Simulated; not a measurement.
# Er2S4Rb2, r2SCAN: a self-consistent calculation at fixed positions

Program: an electronic-structure code (development build), plane waves with its own PAW datasets. The cell is strained, with displaced atoms. It was generated, and needn't be a real material.

## Input

Lengths are in Å, energies in eV and positions fractional. Keys for the starting density, mixing and convergence are left out.

```yaml
crystal:
  lattice:
    - [6.061777, 3.28542, -0.122069]
    - [-2.079595, 3.387616, -0.016934]
    - [-0.069741, -2.335587, 7.557339]
  atoms:
    - { symbol: Er, position: [0.256139, 0.777194, 0.47802] }
    - { symbol: Er, position: [0.706796, 0.213601, 0.495232] }
    - { symbol: S, position: [0.067417, 0.355082, 0.681227] }
    - { symbol: S, position: [0.631548, 0.77844, 0.697465] }
    - { symbol: S, position: [0.356229, 0.122273, 0.277176] }
    - { symbol: S, position: [0.899922, 0.624849, 0.318427] }
    - { symbol: Rb, position: [0.026536, 0.97023, 0.978172] }
    - { symbol: Rb, position: [0.455448, 0.521175, 0.01512] }
kpoints:
  mp_grid: { grid: [3, 5, 3], shift: [0.0, 0.0, 0.5] }
magnetization:
  spin_polarized: false
scf:
  occupations: { method: fermi_dirac }
  lower_state_search: standard
hamiltonian:
  pseudopotentials: { kind: paw }
  xc: r2scan
basis:
  ecutwfc: 500
```

## Result

- Free energy: -34386.3225 eV per cell, -4298.2903 eV per atom (its zero depends on the PAW datasets)
- Energy extrapolated to zero smearing: -34385.9552 eV per cell
- Valence electrons: 86
- k-points at the start of the run: 23
- Spin: not polarised

Electrons near each atom are the smooth valence density's integral over a sphere (radii in Å: Er 1.40, S 1.32, Rb 1.40). The spheres may overlap, only waves up to 11 Å⁻¹ are summed, and the values aren't ionic charges.

| Atom | Electrons |
|---|---|
| Er 1 | 19.97 |
| Er 2 | 19.99 |
| S 3 | 5.36 |
| S 4 | 5.42 |
| S 5 | 5.55 |
| S 6 | 5.36 |
| Rb 7 | 7.54 |
| Rb 8 | 7.51 |

Long-wave Fourier components of the smooth valence density, as its integral over the cell times exp(-iG·r), in electrons:

| h k l | d, Å | Re | Im |
|---|---|---|---|
| 0 0 1 | 7.525 | -32.1 | -3.25 |
| 1 0 0 | 6.767 | -3.56 | -3.30 |
| 1 0 -1 | 5.570 | 8.83 | -5.50 |
| 1 0 1 | 4.624 | -0.59 | -1.12 |
| 0 1 -1 | 3.847 | -5.91 | 2.08 |
| 0 1 0 | 3.829 | 4.93 | 2.68 |
| 0 0 2 | 3.762 | 31.1 | 4.84 |
| 1 0 -2 | 3.582 | -8.16 | -4.29 |
| 1 -1 0 | 3.485 | -21.1 | -3.24 |
| 2 0 0 | 3.384 | -18.0 | -5.28 |
| 1 -1 1 | 3.353 | 28.0 | 6.78 |
| 1 1 -1 | 3.336 | -18.0 | -0.99 |
| 2 0 -1 | 3.325 | 24.4 | 3.74 |
| 1 1 0 | 3.198 | 25.9 | 1.88 |

This state isn't known to be the ground state.
